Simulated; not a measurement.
# Sr4Ge8Cd8, a composed functional: a self-consistent calculation at fixed positions

Program: an electronic-structure code (development build), plane waves with its own PAW datasets. The cell is strained, with displaced atoms. It was generated, and needn't be a real material.

## Input

Lengths are in Å, energies in eV and positions fractional. Keys for the starting density, mixing and convergence are left out.

```yaml
crystal:
  lattice:
    - [2.10258, 2.191275, 5.625645]
    - [9.363983, -0.407628, -0.214094]
    - [2.171783, 7.051042, -5.83989]
  atoms:
    - { symbol: Sr, position: [0.942342, 0.001783, 0.992252] }
    - { symbol: Sr, position: [0.007578, 0.465165, 0.969242] }
    - { symbol: Sr, position: [0.511733, 0.25371, 0.487065] }
    - { symbol: Sr, position: [0.533041, 0.779101, 0.51313] }
    - { symbol: Ge, position: [0.082862, 0.155685, 0.291763] }
    - { symbol: Ge, position: [0.035665, 0.659067, 0.308222] }
    - { symbol: Ge, position: [0.586247, 0.408781, 0.753434] }
    - { symbol: Ge, position: [0.59116, 0.866899, 0.818762] }
    - { symbol: Ge, position: [0.453661, 0.094146, 0.18525] }
    - { symbol: Ge, position: [0.396399, 0.600435, 0.197592] }
    - { symbol: Ge, position: [0.919848, 0.352547, 0.690603] }
    - { symbol: Ge, position: [0.920517, 0.87082, 0.684622] }
    - { symbol: Cd, position: [0.172853, 0.055796, 0.622622] }
    - { symbol: Cd, position: [0.169222, 0.550857, 0.652161] }
    - { symbol: Cd, position: [0.639917, 0.27517, 0.165282] }
    - { symbol: Cd, position: [0.60232, 0.814298, 0.111235] }
    - { symbol: Cd, position: [0.362419, 0.199747, 0.857451] }
    - { symbol: Cd, position: [0.363775, 0.681352, 0.870445] }
    - { symbol: Cd, position: [0.860104, 0.45914, 0.350862] }
    - { symbol: Cd, position: [0.859691, 0.929049, 0.359778] }
kpoints:
  mp_grid: { grid: [3, 2, 2], shift: [0.5, 0.5, 0.0] }
magnetization:
  spin_polarized: false
scf:
  occupations: { method: fermi_dirac, width: 0.0631 }
  lower_state_search: "off"
hamiltonian:
  pseudopotentials: { kind: paw }
  xc:
    exchange: { pbe: { weight: 1.0, kappa: 0.898, mu: 0.2476 } }
    correlation: lyp
basis:
  ecutwfc: 420
```

## Result

- Free energy: -114928.9274 eV per cell, -5746.4464 eV per atom (its zero depends on the PAW datasets)
- Energy extrapolated to zero smearing: -114928.8856 eV per cell
- Valence electrons: 312
- k-points at the start of the run: 6
- Spin: not polarised

Electrons near each atom are the smooth valence density's integral over a sphere (radii in Å: Sr 1.40, Ge 1.40, Cd 1.40). The spheres may overlap, only waves up to 11 Å⁻¹ are summed, and the values aren't ionic charges.

| Atom | Electrons |
|---|---|
| Sr 1 | 8.01 |
| Sr 2 | 8.04 |
| Sr 3 | 8.00 |
| Sr 4 | 8.05 |
| Ge 5 | 12.88 |
| Ge 6 | 12.99 |
| Ge 7 | 13.14 |
| Ge 8 | 13.00 |
| Ge 9 | 13.12 |
| Ge 10 | 12.83 |
| Ge 11 | 13.08 |
| Ge 12 | 12.91 |
| Cd 13 | 18.80 |
| Cd 14 | 18.87 |
| Cd 15 | 18.95 |
| Cd 16 | 18.85 |
| Cd 17 | 18.79 |
| Cd 18 | 18.81 |
| Cd 19 | 18.83 |
| Cd 20 | 18.90 |

Long-wave Fourier components of the smooth valence density, as its integral over the cell times exp(-iG·r), in electrons:

| h k l | d, Å | Re | Im |
|---|---|---|---|
| 0 0 1 | 8.786 | -1.90 | 0.90 |
| 0 1 0 | 8.566 | 2.03 | 0.81 |
| 0 1 1 | 7.300 | 0.67 | -3.66 |
| 1 1 0 | 5.896 | -7.09 | 4.91 |
| 1 0 0 | 5.839 | -7.71 | 3.18 |
| 1 0 -1 | 5.700 | -95.7 | 1.39 |
| 0 1 -1 | 5.391 | 5.41 | 10.8 |
| 1 1 -1 | 5.127 | -8.89 | -2.17 |
| 1 1 1 | 4.693 | 1.82 | 1.11 |
| 0 1 2 | 4.481 | 6.52 | 4.19 |
| 1 -1 -1 | 4.438 | -0.84 | 9.66 |
| 0 0 2 | 4.393 | -68.5 | -4.11 |
| 0 2 1 | 4.392 | -55.0 | -1.91 |
| 1 0 1 | 4.312 | -15.4 | -4.78 |

This state isn't known to be the ground state.
